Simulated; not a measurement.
# EuN, PBE +U: a self-consistent calculation at fixed positions

Program: an electronic-structure code (development build), plane waves with its own PAW datasets. The cell is a known structure type with other elements put in, at an estimated volume. It was generated, and needn't be a real material.

## Input

Lengths are in Å, energies in eV and positions fractional. Keys for the starting density, mixing and convergence are left out.

```yaml
crystal:
  lattice:
    - [0.0, 2.43962171, 2.43962171]
    - [2.43962171, 0.0, 2.43962171]
    - [2.43962171, 2.43962171, 0.0]
  atoms:
    - { symbol: Eu, position: [0.0, 0.0, 0.0], spin: 6.0 }
    - { symbol: "N", position: [0.5, 0.5, 0.5] }
kpoints:
  mp_grid: { grid: [6, 6, 6], shift: [0.0, 0.0, 0.0] }
magnetization:
  spin_polarized: true
scf:
  occupations: { method: fermi_dirac, width: 0.0899 }
hamiltonian:
  pseudopotentials: { kind: paw }
  xc: pbe
  hubbard:
    projectors: all-electron-ortho-atomic
    sites: [{ species: Eu, l: f, u_eff: 4.72 }]
basis:
  ecutwfc: 420
```

## Result

- Free energy: -9151.3665 eV per cell, -4575.6832 eV per atom (its zero depends on the PAW datasets)
- Energy extrapolated to zero smearing: -9151.3597 eV per cell
- Valence electrons: 22
- k-points at the start of the run: 112 (the crystal's symmetry wasn't imposed)
- Spin: collinear
- Total spin moment of the cell: about 6.0 μB

Electrons near each atom are the smooth valence density's integral over a sphere (radii in Å: Eu 1.40, N 1.02). The spheres may overlap, only waves up to 11 Å⁻¹ are summed, and the values aren't ionic charges. The spin moments are the program's own, from other spheres that don't overlap.

| Atom | Electrons | Spin moment, μB |
|---|---|---|
| Eu 1 | 14.90 | 5.95 |
| N 2 | 4.87 | -0.20 |

Eigenvalues of the Hubbard occupation matrices (spin up; spin down):

- Eu 1 4f: 0.10 0.99 0.99 1.00 1.00 1.00 1.00; 0.00 0.00 0.00 0.01 0.01 0.01 0.01

Long-wave Fourier components of the smooth valence density, as its integral over the cell times exp(-iG·r), in electrons:

| h k l | d, Å | Re | Im |
|---|---|---|---|
| 0 0 1 | 2.817 | 5.70 | 0.00 |
| 0 1 0 | 2.817 | 5.68 | 0.00 |
| 1 0 0 | 2.817 | 5.70 | 0.00 |
| 1 1 1 | 2.817 | 5.70 | 0.00 |
| 0 1 1 | 2.440 | 10.6 | 0.00 |
| 1 0 1 | 2.440 | 10.6 | 0.00 |
| 1 1 0 | 2.440 | 10.6 | 0.00 |
| 0 1 -1 | 1.725 | 5.86 | 0.00 |
| 1 0 -1 | 1.725 | 5.84 | 0.00 |
| 1 1 2 | 1.725 | 5.84 | 0.00 |
| 1 2 1 | 1.725 | 5.86 | 0.00 |
| 1 -1 0 | 1.725 | 5.86 | 0.00 |
| 2 1 1 | 1.725 | 5.84 | 0.00 |
| 0 1 2 | 1.471 | 2.05 | 0.00 |

This state isn't known to be the ground state.
